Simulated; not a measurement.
# NiTe, PBE: a self-consistent calculation at fixed positions

Program: an electronic-structure code (development build), plane waves with its own PAW datasets. The cell is a known structure type with other elements put in, at an estimated volume. It was generated, and needn't be a real material.

## Input

Lengths are in Å, energies in eV and positions fractional. Keys for the starting density, mixing and convergence are left out.

```yaml
crystal:
  lattice:
    - [0.0, 2.85858438, 2.85858438]
    - [2.85858438, 0.0, 2.85858438]
    - [2.85858438, 2.85858438, 0.0]
  atoms:
    - { symbol: Ni, position: [0.0, 0.0, 0.0], spin: 2.0 }
    - { symbol: Te, position: [0.5, 0.5, 0.5] }
kpoints:
  mp_grid: { grid: [5, 5, 5], shift: [0.0, 0.0, 0.0] }
magnetization:
  spin_polarized: true
scf:
  occupations: { method: fermi_dirac }
hamiltonian:
  pseudopotentials: { kind: paw }
  xc: pbe
basis:
  ecutwfc: 420
```

## Result

- Free energy: -12819.3521 eV per cell, -6409.6761 eV per atom (its zero depends on the PAW datasets)
- Energy extrapolated to zero smearing: -12819.3088 eV per cell
- Valence electrons: 34
- k-points at the start of the run: 10
- Spin: collinear, with every site's spin moment under 0.01 μB

Electrons near each atom are the smooth valence density's integral over a sphere (radii in Å: Ni 1.38, Te 1.40). The spheres may overlap, only waves up to 11 Å⁻¹ are summed, and the values aren't ionic charges.

| Atom | Electrons |
|---|---|
| Ni 1 | 17.22 |
| Te 2 | 13.91 |

Long-wave Fourier components of the smooth valence density, as the integral over the cell of the density times exp(-iG·r), in electrons:

| h k l | d, Å | Re | Im |
|---|---|---|---|
| 0 0 1 | 3.301 | 4.08 | 0.00 |
| 0 1 0 | 3.301 | 4.08 | 0.00 |
| 1 0 0 | 3.301 | 4.08 | 0.00 |
| 1 1 1 | 3.301 | 4.08 | 0.00 |
| 0 1 1 | 2.859 | 22.2 | 0.00 |
| 1 0 1 | 2.859 | 22.2 | 0.00 |
| 1 1 0 | 2.859 | 22.2 | 0.00 |
| 0 1 -1 | 2.021 | 16.7 | 0.00 |
| 1 0 -1 | 2.021 | 16.7 | 0.00 |
| 1 1 2 | 2.021 | 16.7 | 0.00 |
| 1 2 1 | 2.021 | 16.7 | 0.00 |
| 1 -1 0 | 2.021 | 16.7 | 0.00 |
| 2 1 1 | 2.021 | 16.7 | 0.00 |
| 0 1 2 | 1.724 | 4.36 | 0.00 |

This state isn't known to be the ground state.
